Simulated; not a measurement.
# H4Ho2, PBE: a self-consistent calculation at fixed positions

Program: an electronic-structure code (development build), plane waves with its own PAW datasets. The cell is a known structure type with other elements put in, at an estimated volume. It was generated, and needn't be a real material.

## Input

Lengths are in Å, energies in eV and positions fractional. Keys for the starting density, mixing and convergence are left out.

```yaml
crystal:
  lattice:
    - [0.0, 0.0, 4.8196678]
    - [-3.77430978, 3.77430978, 0.0]
    - [1.88715489, 1.88715489, -2.4098339]
  atoms:
    - { symbol: H, position: [0.0, 0.75, 0.5] }
    - { symbol: H, position: [0.5, 0.25, 0.5] }
    - { symbol: H, position: [0.0, 0.25, 0.5] }
    - { symbol: H, position: [0.5, 0.75, 0.5] }
    - { symbol: Ho, position: [0.0, 0.0, 0.0] }
    - { symbol: Ho, position: [0.5, 0.5, 0.0] }
kpoints:
  mp_grid: { grid: [5, 4, 7], shift: [0.5, 0.5, 0.5] }
magnetization:
  spin_polarized: true
scf:
  occupations: { method: fermi_dirac }
hamiltonian:
  pseudopotentials: { kind: paw }
  xc: pbe
basis:
  ecutwfc: 420
```

## Result

- Free energy: -22705.9320 eV per cell, -3784.3220 eV per atom (its zero depends on the PAW datasets)
- Energy extrapolated to zero smearing: -22705.8437 eV per cell
- Valence electrons: 46
- k-points at the start of the run: 70 (the crystal's symmetry wasn't imposed)
- Spin: collinear
- Total spin moment of the cell: about 0.0 μB

Electrons near each atom are the smooth valence density's integral over a sphere (radii in Å: H 0.66, Ho 1.40). The spheres may overlap, only waves up to 11 Å⁻¹ are summed, and the values aren't ionic charges. The spin moments are the program's own, from other spheres that don't overlap.

| Atom | Electrons | Spin moment, μB |
|---|---|---|
| H 1 | 0.70 | 0.00 |
| H 2 | 0.70 | 0.00 |
| H 3 | 0.70 | 0.00 |
| H 4 | 0.70 | 0.00 |
| Ho 5 | 18.92 | -3.58 |
| Ho 6 | 18.92 | 3.58 |

Long-wave Fourier components of the smooth valence density, as the integral over the cell of the density times exp(-iG·r), in electrons:

| h k l | d, Å | Re | Im |
|---|---|---|---|
| 1 1 0 | 2.972 | 26.8 | 0.00 |
| 1 1 -1 | 2.972 | 26.8 | 0.00 |
| 1 -1 0 | 2.972 | 26.8 | 0.00 |
| 1 -1 -1 | 2.972 | 26.8 | 0.00 |
| 0 0 1 | 2.669 | 22.0 | 0.00 |
| 0 2 0 | 2.669 | 22.0 | 0.00 |
| 2 0 -1 | 2.410 | 20.3 | 0.00 |
| 0 2 1 | 1.887 | 19.2 | 0.00 |
| 0 2 -1 | 1.887 | 19.2 | 0.00 |
| 2 0 0 | 1.789 | 17.8 | 0.00 |
| 2 0 -2 | 1.789 | 17.8 | 0.00 |
| 2 2 -1 | 1.789 | 17.8 | 0.00 |
| 2 -2 -1 | 1.789 | 17.8 | 0.00 |
| 1 1 1 | 1.593 | 13.4 | 0.00 |

This state isn't known to be the ground state. An open f shell has many self-consistent states, and a run often ends in a higher one.
